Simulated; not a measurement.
# BaZn, r2SCAN: a self-consistent calculation at fixed positions

Program: an electronic-structure code (development build), plane waves with its own PAW datasets. The system is an isolated atom, molecule or cluster in a periodic box.

## Input

Lengths are in Å, energies in eV and positions fractional. Keys for the starting density, mixing and convergence are left out.

```yaml
crystal:
  lattice:
    - [9.915927, 0.0, 0.0]
    - [0.0, 12.715391, 0.0]
    - [0.0, 0.0, 11.663322]
  atoms:
    - { symbol: Ba, position: [0.203848, 0.797796, 0.799402] }
    - { symbol: Zn, position: [0.2099, 0.053012, 0.840692] }
kpoints:
  mp_grid: { grid: [1, 1, 1], shift: [0.0, 0.0, 0.0] }
magnetization:
  spin_polarized: false
scf:
  occupations: { method: fermi_dirac, width: 0.0645 }
  lower_state_search: "off"
hamiltonian:
  pseudopotentials: { kind: paw }
  xc: r2scan
basis:
  ecutwfc: 500
```

## Result

- Free energy: -9286.6349 eV per cell, -4643.3175 eV per atom (its zero depends on the PAW datasets)
- Energy extrapolated to zero smearing: -9286.6294 eV per cell
- Valence electrons: 22
- k-points at the start of the run: 1
- Spin: not polarised

Electrons near each atom are the smooth valence density's integral over a sphere (radii in Å: Ba 1.40, Zn 1.40). The spheres may overlap, only waves up to 11 Å⁻¹ are summed, and the values aren't ionic charges.

| Atom | Electrons |
|---|---|
| Ba 1 | 7.21 |
| Zn 2 | 10.88 |

Long-wave Fourier components of the smooth valence density, as its integral over the cell times exp(-iG·r), in electrons:

| h k l | d, Å | Re | Im |
|---|---|---|---|
| 0 1 0 | 12.715 | 13.7 | 4.95 |
| 0 0 1 | 11.663 | 9.02 | 18.4 |
| 1 0 0 | 9.916 | 5.33 | -19.4 |
| 0 1 1 | 8.595 | 2.09 | 11.7 |
| 0 1 -1 | 8.595 | 10.9 | -10.9 |
| 1 1 0 | 7.819 | 7.04 | -11.3 |
| 1 -1 0 | 7.819 | -0.41 | -13.8 |
| 1 0 1 | 7.555 | 18.5 | -3.66 |
| 1 0 -1 | 7.555 | -14.1 | -12.6 |
| 1 1 1 | 6.495 | 11.0 | 0.30 |
| 1 1 -1 | 6.495 | -7.53 | -12.1 |
| 1 -1 1 | 6.495 | 13.0 | -6.84 |
| 1 -1 -1 | 6.495 | -10.1 | -5.48 |
| 0 2 0 | 6.358 | 2.48 | -2.62 |

This state isn't known to be the ground state.
